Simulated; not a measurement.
# Rh3Cr3As3, LDA: a self-consistent calculation at fixed positions

Program: an electronic-structure code (development build), plane waves with its own PAW datasets. The cell is strained, with displaced atoms. It was generated, and needn't be a real material.

## Input

Lengths are in Å, energies in eV and positions fractional. Keys for the starting density, mixing and convergence are left out.

```yaml
crystal:
  lattice:
    - [6.479171, 0.029038, 0.050468]
    - [-3.214438, 5.724878, -0.140605]
    - [0.029392, -0.077586, 3.77289]
  atoms:
    - { symbol: Rh, position: [0.268689, 0.976805, 0.994744] }
    - { symbol: Rh, position: [0.756228, 0.748683, 0.913772] }
    - { symbol: Rh, position: [0.050161, 0.27339, 0.037673] }
    - { symbol: Cr, position: [0.566776, 0.005795, 0.462091] }
    - { symbol: Cr, position: [0.428237, 0.432072, 0.57923] }
    - { symbol: Cr, position: [0.065251, 0.609077, 0.4087] }
    - { symbol: As, position: [0.031337, 0.013107, 0.551175] }
    - { symbol: As, position: [0.334146, 0.691655, 0.964895] }
    - { symbol: As, position: [0.69723, 0.337167, 0.013152] }
kpoints:
  mp_grid: { grid: [3, 3, 5], shift: [0.5, 0.5, 0.5] }
magnetization:
  spin_polarized: false
scf:
  occupations: { method: fermi_dirac }
  lower_state_search: "off"
hamiltonian:
  pseudopotentials: { kind: paw }
  xc: lda
basis:
  ecutwfc: 420
```

## Result

- Free energy: -43123.1333 eV per cell, -4791.4593 eV per atom (its zero depends on the PAW datasets)
- Energy extrapolated to zero smearing: -43122.8750 eV per cell
- Valence electrons: 138
- k-points at the start of the run: 23
- Spin: not polarised

Electrons near each atom are the smooth valence density's integral over a sphere (radii in Å: Rh 1.40, Cr 1.40, As 1.40). The spheres may overlap, only waves up to 11 Å⁻¹ are summed, and the values aren't ionic charges.

| Atom | Electrons |
|---|---|
| Rh 1 | 16.79 |
| Rh 2 | 16.40 |
| Rh 3 | 16.46 |
| Cr 4 | 13.21 |
| Cr 5 | 13.24 |
| Cr 6 | 13.46 |
| As 7 | 14.58 |
| As 8 | 15.01 |
| As 9 | 14.23 |

Long-wave Fourier components of the smooth valence density, as its integral over the cell times exp(-iG·r), in electrons:

| h k l | d, Å | Re | Im |
|---|---|---|---|
| 0 1 0 | 5.736 | 5.46 | 4.57 |
| 1 0 0 | 5.664 | 3.85 | -11.3 |
| 1 -1 0 | 5.619 | -1.14 | -0.20 |
| 0 0 1 | 3.770 | 18.5 | 5.89 |
| 1 1 0 | 3.307 | 7.64 | -7.55 |
| 1 -2 0 | 3.280 | 1.65 | -5.08 |
| 2 -1 0 | 3.239 | 14.4 | 10.2 |
| 0 1 -1 | 3.211 | 1.03 | -0.59 |
| 1 -1 1 | 3.181 | -5.75 | 18.7 |
| 1 0 -1 | 3.147 | 2.03 | 8.09 |
| 1 0 1 | 3.129 | -1.93 | -5.70 |
| 0 1 1 | 3.093 | -10.5 | 1.72 |
| 1 -1 -1 | 3.083 | -6.61 | -20.2 |
| 0 2 0 | 2.868 | 4.33 | 3.62 |

This state isn't known to be the ground state.
